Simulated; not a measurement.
# Ga4Ca4Au4, a composed functional: a self-consistent calculation at fixed positions

Program: an electronic-structure code (development build), plane waves with its own PAW datasets. The cell is a known structure type with other elements put in, at an estimated volume. It was generated, and needn't be a real material.

## Input

Lengths are in Å, energies in eV and positions fractional. Keys for the starting density, mixing and convergence are left out.

```yaml
crystal:
  lattice:
    - [7.104907, 0.0, 0.0]
    - [0.0, 4.421558, 0.0]
    - [0.0, 0.0, 8.07892]
  atoms:
    - { symbol: Ga, position: [0.1618, 0.25, 0.06539] }
    - { symbol: Ga, position: [0.3382, 0.75, 0.56539] }
    - { symbol: Ga, position: [0.6618, 0.25, 0.43461] }
    - { symbol: Ga, position: [0.8382, 0.75, 0.93461] }
    - { symbol: Ca, position: [0.0209, 0.25, 0.6858] }
    - { symbol: Ca, position: [0.4791, 0.75, 0.1858] }
    - { symbol: Ca, position: [0.5209, 0.25, 0.8142] }
    - { symbol: Ca, position: [0.9791, 0.75, 0.3142] }
    - { symbol: Au, position: [0.27457, 0.25, 0.38338] }
    - { symbol: Au, position: [0.22543, 0.75, 0.88338] }
    - { symbol: Au, position: [0.77457, 0.25, 0.11662] }
    - { symbol: Au, position: [0.72543, 0.75, 0.61662] }
kpoints:
  mp_grid: { grid: [3, 4, 3], shift: [0.0, 0.5, 0.0] }
magnetization:
  spin_polarized: false
scf:
  occupations: { method: cold, width: 0.0147 }
  lower_state_search: "off"
hamiltonian:
  pseudopotentials: { kind: paw }
  xc: { exchange: { b88: 0.21, rpw86: 0.79 }, correlation: pbesol }
basis:
  ecutwfc: 420
```

## Result

- Free energy: -75559.0946 eV per cell, -6296.5912 eV per atom (its zero depends on the PAW datasets)
- Energy extrapolated to zero smearing: -75559.0946 eV per cell
- Valence electrons: 168
- k-points at the start of the run: 8
- Spin: not polarised

Electrons near each atom are the smooth valence density's integral over a sphere (radii in Å: Ga 1.40, Ca 1.40, Au 1.40). The spheres may overlap, only waves up to 11 Å⁻¹ are summed, and the values aren't ionic charges.

| Atom | Electrons |
|---|---|
| Ga 1 | 12.06 |
| Ga 2 | 12.06 |
| Ga 3 | 12.06 |
| Ga 4 | 12.06 |
| Ca 5 | 8.52 |
| Ca 6 | 8.52 |
| Ca 7 | 8.52 |
| Ca 8 | 8.52 |
| Au 9 | 17.96 |
| Au 10 | 17.96 |
| Au 11 | 17.96 |
| Au 12 | 17.96 |

Long-wave Fourier components of the smooth valence density, as its integral over the cell times exp(-iG·r), in electrons:

| h k l | d, Å | Re | Im |
|---|---|---|---|
| 1 0 1 | 5.335 | 17.0 | 0.00 |
| 1 0 -1 | 5.335 | 17.0 | 0.00 |
| 0 0 2 | 4.040 | 15.3 | 0.00 |
| 0 1 1 | 3.879 | -29.4 | 0.00 |
| 0 1 -1 | 3.879 | 29.4 | 0.00 |
| 2 0 0 | 3.553 | -44.1 | 0.00 |
| 1 0 2 | 3.512 | 25.3 | 0.00 |
| 1 0 -2 | 3.512 | -25.3 | 0.00 |
| 1 1 1 | 3.404 | 9.06 | 0.00 |
| 1 1 -1 | 3.404 | 9.06 | 0.00 |
| 1 -1 1 | 3.404 | -9.06 | 0.00 |
| 1 -1 -1 | 3.404 | -9.06 | 0.00 |
| 2 0 1 | 3.252 | 2.28 | 0.00 |
| 2 0 -1 | 3.252 | -2.28 | 0.00 |

This state isn't known to be the ground state.
